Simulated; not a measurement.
# Pb4Pd2, r2SCAN: a self-consistent calculation at fixed positions

Program: an electronic-structure code (development build), plane waves with its own PAW datasets. The cell is a slab in vacuum. It was generated, and needn't be a real material.

## Input

Lengths are in Å, energies in eV and positions fractional. Keys for the starting density, mixing and convergence are left out.

```yaml
crystal:
  lattice:
    - [5.609296, 0.0, 0.0]
    - [-1.430431, 5.42034, 0.0]
    - [0.0, 0.0, 20.44371547]
  atoms:
    - { symbol: Pb, position: [0.801304, 0.507782, 0.54738881] }
    - { symbol: Pb, position: [0.239477, 0.436318, 0.4157757] }
    - { symbol: Pb, position: [0.637209, 0.077452, 0.47448042] }
    - { symbol: Pb, position: [0.164569, 0.108078, 0.58422431] }
    - { symbol: Pd, position: [0.150839, 0.91421, 0.46210818] }
    - { symbol: Pd, position: [0.350593, 0.717749, 0.54988011] }
kpoints:
  mp_grid: { grid: [4, 4, 1], shift: [0.0, 0.5, 0.0] }
magnetization:
  spin_polarized: false
scf:
  occupations: { method: fermi_dirac, width: 0.0387 }
  lower_state_search: "off"
hamiltonian:
  pseudopotentials: { kind: paw }
  xc: r2scan
efield:
  axis: 3
  dipole_correction: true
basis:
  ecutwfc: 500
```

## Result

- Free energy: -61653.0950 eV per cell, -10275.5158 eV per atom (its zero depends on the PAW datasets)
- Energy extrapolated to zero smearing: -61653.0875 eV per cell
- Valence electrons: 92
- k-points at the start of the run: 8
- Spin: not polarised

Electrons near each atom are the smooth valence density's integral over a sphere (radii in Å: Pb 1.40, Pd 1.40). The spheres may overlap, only waves up to 11 Å⁻¹ are summed, and the values aren't ionic charges.

| Atom | Electrons |
|---|---|
| Pb 1 | 12.01 |
| Pb 2 | 11.88 |
| Pb 3 | 12.10 |
| Pb 4 | 11.96 |
| Pd 5 | 17.35 |
| Pd 6 | 17.31 |

Long-wave Fourier components of the smooth valence density, as the integral over the cell of the density times exp(-iG·r), in electrons:

| h k l | d, Å | Re | Im |
|---|---|---|---|
| 0 0 1 | 20.444 | -84.8 | 3.14 |
| 0 0 2 | 10.222 | 65.6 | -5.44 |
| 0 0 3 | 6.815 | -40.2 | 6.34 |
| 1 0 0 | 5.424 | 2.60 | -27.0 |
| 0 1 0 | 5.420 | 7.45 | 7.31 |
| 1 0 1 | 5.242 | -3.43 | 23.2 |
| 1 0 -1 | 5.242 | -0.22 | 23.8 |
| 0 1 1 | 5.239 | -10.2 | -7.43 |
| 0 1 -1 | 5.239 | -5.27 | -8.39 |
| 0 0 4 | 5.111 | 15.3 | -5.68 |
| 1 0 2 | 4.791 | 2.68 | -13.3 |
| 1 0 -2 | 4.791 | -3.00 | -15.5 |
| 0 1 2 | 4.789 | 13.2 | 10.3 |
| 0 1 -2 | 4.789 | 3.67 | 8.21 |

This state isn't known to be the ground state.
